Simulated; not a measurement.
# N2In4F2, LDA: a self-consistent calculation at fixed positions

Program: an electronic-structure code (development build), plane waves with its own PAW datasets. The cell is a known structure type with other elements put in, at an estimated volume, with no exact symmetry. It was generated, and needn't be a real material.

## Input

Lengths are in Å, energies in eV and positions fractional. Keys for the starting density, mixing and convergence are left out.

```yaml
crystal:
  lattice:
    - [0.00739059, 4.64791059, -0.06052563]
    - [4.65327396, 0.00739059, -0.00167302]
    - [2.33233822, 2.4002485, -5.61612677]
  atoms:
    - { symbol: "N", position: [0.511464, 0.47419, 0.011929] }
    - { symbol: "N", position: [0.235815, 0.737307, 0.506597] }
    - { symbol: In, position: [0.147789, 0.168371, 0.682384] }
    - { symbol: In, position: [0.898889, 0.40435, 0.176688] }
    - { symbol: In, position: [0.578672, 0.082869, 0.827888] }
    - { symbol: In, position: [0.824272, 0.825888, 0.342712] }
    - { symbol: F, position: [0.008033, 0.000682, 0.995372] }
    - { symbol: F, position: [0.728432, 0.236546, 0.517988] }
kpoints:
  mp_grid: { grid: [4, 4, 3], shift: [0.0, 0.5, 0.5] }
magnetization:
  spin_polarized: false
scf:
  occupations: { method: cold, width: 0.0472 }
  lower_state_search: "off"
hamiltonian:
  pseudopotentials: { kind: paw }
  xc: lda
basis:
  ecutwfc: 420
```

## Result

- Free energy: -24149.2330 eV per cell, -3018.6541 eV per atom (its zero depends on the PAW datasets)
- Energy extrapolated to zero smearing: -24149.2334 eV per cell
- Valence electrons: 76
- k-points at the start of the run: 24
- Spin: not polarised

Electrons near each atom are the smooth valence density's integral over a sphere (radii in Å: N 1.02, In 1.40, F 0.96). The spheres may overlap, only waves up to 11 Å⁻¹ are summed, and the values aren't ionic charges.

| Atom | Electrons |
|---|---|
| N 1 | 4.40 |
| N 2 | 4.41 |
| In 3 | 12.31 |
| In 4 | 11.93 |
| In 5 | 12.38 |
| In 6 | 11.88 |
| F 7 | 6.96 |
| F 8 | 7.00 |

Long-wave Fourier components of the smooth valence density, as its integral over the cell times exp(-iG·r), in electrons:

| h k l | d, Å | Re | Im |
|---|---|---|---|
| 0 0 1 | 5.584 | -0.47 | 1.39 |
| 1 0 1 | 4.330 | 11.8 | -11.0 |
| 0 1 1 | 4.296 | 12.3 | 10.8 |
| 0 1 0 | 4.294 | 11.6 | -12.6 |
| 1 0 0 | 4.251 | 10.7 | 12.9 |
| 1 1 1 | 3.293 | 0.13 | -2.23 |
| 1 -1 0 | 3.283 | -0.15 | -0.75 |
| 1 0 2 | 2.943 | -11.6 | -11.0 |
| 0 1 2 | 2.908 | -13.4 | 14.9 |
| 0 1 -1 | 2.906 | -12.3 | -15.0 |
| 1 0 -1 | 2.869 | -12.6 | 9.66 |
| 1 1 2 | 2.860 | 3.21 | -0.15 |
| 1 -1 1 | 2.852 | 2.40 | -1.52 |
| 1 1 0 | 2.813 | 3.40 | 0.25 |

This state isn't known to be the ground state.
